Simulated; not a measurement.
# F8Sc2Li2, r2SCAN: a self-consistent calculation at fixed positions

Program: an electronic-structure code (development build), plane waves with its own PAW datasets. The cell is strained, with displaced atoms. It was generated, and needn't be a real material.

## Input

Lengths are in Å, energies in eV and positions fractional. Keys for the starting density, mixing and convergence are left out.

```yaml
crystal:
  lattice:
    - [-0.114321, 5.006416, -0.025818]
    - [4.872488, -0.114321, 0.041464]
    - [2.337146, 2.47216, -4.980844]
  atoms:
    - { symbol: F, position: [0.129856, 0.315312, 0.943367] }
    - { symbol: F, position: [0.809126, 0.97519, 0.403831] }
    - { symbol: F, position: [0.4261, 0.747596, 0.927031] }
    - { symbol: F, position: [0.259685, 0.63707, 0.408438] }
    - { symbol: F, position: [0.874346, 0.596286, 0.101181] }
    - { symbol: F, position: [0.152471, 0.063629, 0.5715] }
    - { symbol: F, position: [0.582508, 0.24656, 0.111288] }
    - { symbol: F, position: [0.836178, 0.395431, 0.581307] }
    - { symbol: Sc, position: [0.843385, 0.59247, 0.768865] }
    - { symbol: Sc, position: [0.105416, 0.350659, 0.238169] }
    - { symbol: Li, position: [0.325667, 0.13711, 0.771442] }
    - { symbol: Li, position: [0.642543, 0.872066, 0.248644] }
kpoints:
  mp_grid: { grid: [4, 4, 4], shift: [0.0, 0.0, 0.0] }
magnetization:
  spin_polarized: false
scf:
  occupations: { method: fermi_dirac, width: 0.109 }
  lower_state_search: "off"
hamiltonian:
  pseudopotentials: { kind: paw }
  xc: r2scan
basis:
  ecutwfc: 500
```

## Result

- Free energy: -11189.1626 eV per cell, -932.4302 eV per atom (its zero depends on the PAW datasets)
- Energy extrapolated to zero smearing: -11189.1626 eV per cell
- Valence electrons: 84
- k-points at the start of the run: 36
- Spin: not polarised

Electrons near each atom are the smooth valence density's integral over a sphere (radii in Å: F 0.96, Sc 1.40, Li 1.40). The spheres may overlap, only waves up to 11 Å⁻¹ are summed, and the values aren't ionic charges.

| Atom | Electrons |
|---|---|
| F 1 | 6.90 |
| F 2 | 6.83 |
| F 3 | 6.78 |
| F 4 | 6.79 |
| F 5 | 6.86 |
| F 6 | 6.79 |
| F 7 | 6.82 |
| F 8 | 6.90 |
| Sc 9 | 10.36 |
| Sc 10 | 10.68 |
| Li 11 | 4.21 |
| Li 12 | 4.71 |

Long-wave Fourier components of the smooth valence density, as its integral over the cell times exp(-iG·r), in electrons:

| h k l | d, Å | Re | Im |
|---|---|---|---|
| 0 0 1 | 4.988 | 1.68 | -4.31 |
| 1 0 1 | 4.489 | -9.30 | 0.28 |
| 1 0 0 | 4.454 | 14.8 | 1.38 |
| 0 1 0 | 4.404 | -13.0 | -4.80 |
| 0 1 1 | 4.347 | -14.1 | -2.26 |
| 1 -1 0 | 3.572 | -4.97 | 4.07 |
| 1 1 1 | 3.411 | 4.24 | -2.52 |
| 1 -1 1 | 2.931 | 10.9 | 0.37 |
| 1 -1 -1 | 2.878 | -14.0 | -4.44 |
| 1 1 0 | 2.822 | -12.8 | -9.14 |
| 1 1 2 | 2.809 | 6.71 | 1.43 |
| 1 0 2 | 2.782 | 8.31 | -8.45 |
| 0 1 -1 | 2.767 | -6.01 | -0.24 |
| 1 0 -1 | 2.757 | -7.70 | -0.83 |

This state isn't known to be the ground state.
